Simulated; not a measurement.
# Gd2CuO4, PBE: a self-consistent calculation at fixed positions

Program: an electronic-structure code (development build), plane waves with its own PAW datasets. The cell matches entry 2002885 of the Crystallography Open Database, at 0.976 times its volume per atom.

## Input

Lengths are in Å, energies in eV and positions fractional. Keys for the starting density, mixing and convergence are left out.

```yaml
crystal:
  lattice:
    - [-1.92903196, 1.92903196, 5.85156225]
    - [1.92903196, -1.92903196, 5.85156225]
    - [1.92903196, 1.92903196, -5.85156225]
  atoms:
    - { symbol: Gd, position: [0.35, 0.35, 0.0], spin: 7.0 }
    - { symbol: Gd, position: [0.65, 0.65, 0.0], spin: -7.0 }
    - { symbol: Cu, position: [0.0, 0.0, 0.0], spin: 1.0 }
    - { symbol: O, position: [0.75, 0.25, 0.5], spin: 0.0 }
    - { symbol: O, position: [0.25, 0.75, 0.5], spin: 0.0 }
    - { symbol: O, position: [0.5, 0.0, 0.5], spin: 0.0 }
    - { symbol: O, position: [0.0, 0.5, 0.5], spin: 0.0 }
kpoints:
  mp_grid: { grid: [5, 5, 7], shift: [0.0, 0.0, 0.0] }
magnetization:
  spin_polarized: true
scf:
  occupations: { method: fermi_dirac, width: 0.1092 }
hamiltonian:
  pseudopotentials: { kind: paw }
  xc: pbe
basis:
  ecutwfc: 420
```

## Result

- Free energy: -27567.7089 eV per cell, -3938.2441 eV per atom (its zero depends on the PAW datasets)
- Energy extrapolated to zero smearing: -27567.6909 eV per cell
- Valence electrons: 79
- k-points at the start of the run: 54
- Spin: collinear
- Total spin moment of the cell: about 0.0 μB

Electrons near each atom are the smooth valence density's integral over a sphere (radii in Å: Gd 1.40, Cu 1.40, O 0.95). The spheres may overlap, only waves up to 11 Å⁻¹ are summed, and the values aren't ionic charges. The spin moments are the program's own, from other spheres that don't overlap.

| Atom | Electrons | Spin moment, μB |
|---|---|---|
| Gd 1 | 15.89 | 6.76 |
| Gd 2 | 15.89 | -6.76 |
| Cu 3 | 19.23 | 0.00 |
| O 4 | 5.76 | 0.00 |
| O 5 | 5.76 | 0.00 |
| O 6 | 5.68 | 0.00 |
| O 7 | 5.68 | 0.00 |

Long-wave Fourier components of the smooth valence density, as its integral over the cell times exp(-iG·r), in electrons:

| h k l | d, Å | Re | Im |
|---|---|---|---|
| 1 1 -1 | 5.852 | 7.98 | 0.00 |
| 1 0 -1 | 3.664 | 1.30 | 0.00 |
| 0 1 0 | 3.664 | 1.30 | 0.00 |
| 0 1 -1 | 3.664 | 1.30 | 0.00 |
| 1 0 0 | 3.664 | 1.30 | 0.00 |
| 2 2 -2 | 2.926 | 15.6 | 0.00 |
| 1 2 -2 | 2.743 | 32.2 | 0.00 |
| 1 2 -1 | 2.743 | 32.2 | 0.00 |
| 2 1 -2 | 2.743 | 32.2 | 0.00 |
| 2 1 -1 | 2.743 | 32.2 | 0.00 |
| 1 -1 0 | 2.728 | 16.0 | 0.00 |
| 0 0 1 | 2.728 | 16.0 | 0.00 |
| 0 2 -1 | 2.473 | 7.91 | 0.00 |
| 1 1 0 | 2.473 | 7.92 | 0.00 |

This state isn't known to be the ground state.
